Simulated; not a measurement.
# Al5Sn2, LDA with spin-orbit coupling: a self-consistent calculation at fixed positions

Program: an electronic-structure code (development build), plane waves with its own PAW datasets. The cell is a known structure type with other elements put in, then strained and with its atoms displaced. It was generated, and needn't be a real material.

## Input

Lengths are in Å, energies in eV and positions fractional. Keys for the starting density, mixing and convergence are left out.

```yaml
crystal:
  lattice:
    - [-0.041004, -0.031761, 4.426066]
    - [3.921972, -0.099417, -0.036018]
    - [1.758221, 8.517277, -2.293696]
  atoms:
    - { symbol: Al, position: [0.432398, 0.141332, 0.840223] }
    - { symbol: Al, position: [0.555045, 0.921791, 0.123206] }
    - { symbol: Sn, position: [0.416745, 0.665176, 0.72044] }
    - { symbol: Sn, position: [0.661242, 0.247907, 0.274697] }
    - { symbol: Al, position: [0.917595, 0.494208, 0.007966] }
    - { symbol: Al, position: [0.217512, 0.898141, 0.380342] }
    - { symbol: Al, position: [0.84847, 0.181744, 0.653531] }
kpoints:
  mp_grid: { grid: [4, 5, 2], shift: [0.0, 0.5, 0.5] }
magnetization:
  noncollinear: true
  spin_orbit: true
scf:
  occupations: { method: gaussian, width: 0.0208 }
hamiltonian:
  pseudopotentials: { kind: paw_fr }
  xc: lda
basis:
  ecutwfc: 420
```

## Result

- Free energy: -14319.9122 eV per cell, -2045.7017 eV per atom (its zero depends on the PAW datasets)
- Energy extrapolated to zero smearing: -14319.9122 eV per cell
- Valence electrons: 43
- k-points at the start of the run: 20
- Spin: spinor wavefunctions, with every site's spin moment under 0.01 μB

Electrons near each atom are the smooth valence density's integral over a sphere (radii in Å: Al 1.40, Sn 1.40). The spheres may overlap, only waves up to 11 Å⁻¹ are summed, and the values aren't ionic charges.

| Atom | Electrons |
|---|---|
| Al 1 | 2.88 |
| Al 2 | 2.85 |
| Sn 3 | 12.80 |
| Sn 4 | 12.78 |
| Al 5 | 1.85 |
| Al 6 | 1.88 |
| Al 7 | 1.88 |

Long-wave Fourier components of the smooth valence density, as its integral over the cell times exp(-iG·r), in electrons:

| h k l | d, Å | Re | Im |
|---|---|---|---|
| 0 0 1 | 8.542 | -2.02 | 0.51 |
| 1 0 -1 | 4.300 | -11.6 | 3.84 |
| 0 0 2 | 4.271 | -19.3 | -0.76 |
| 1 0 0 | 4.268 | -15.0 | 3.99 |
| 0 1 0 | 3.862 | -2.91 | -2.15 |
| 0 1 1 | 3.776 | -15.5 | -5.36 |
| 1 0 -2 | 3.520 | 15.0 | -4.03 |
| 1 0 1 | 3.469 | 13.2 | -2.62 |
| 0 1 -1 | 3.308 | 15.1 | 4.63 |
| 0 1 2 | 3.152 | 8.29 | 3.43 |
| 1 -1 -1 | 2.961 | 12.6 | -8.02 |
| 1 1 0 | 2.906 | 13.1 | 0.04 |
| 0 0 3 | 2.847 | 7.89 | -0.17 |
| 1 -1 0 | 2.823 | -7.49 | 3.45 |

This state isn't known to be the ground state.
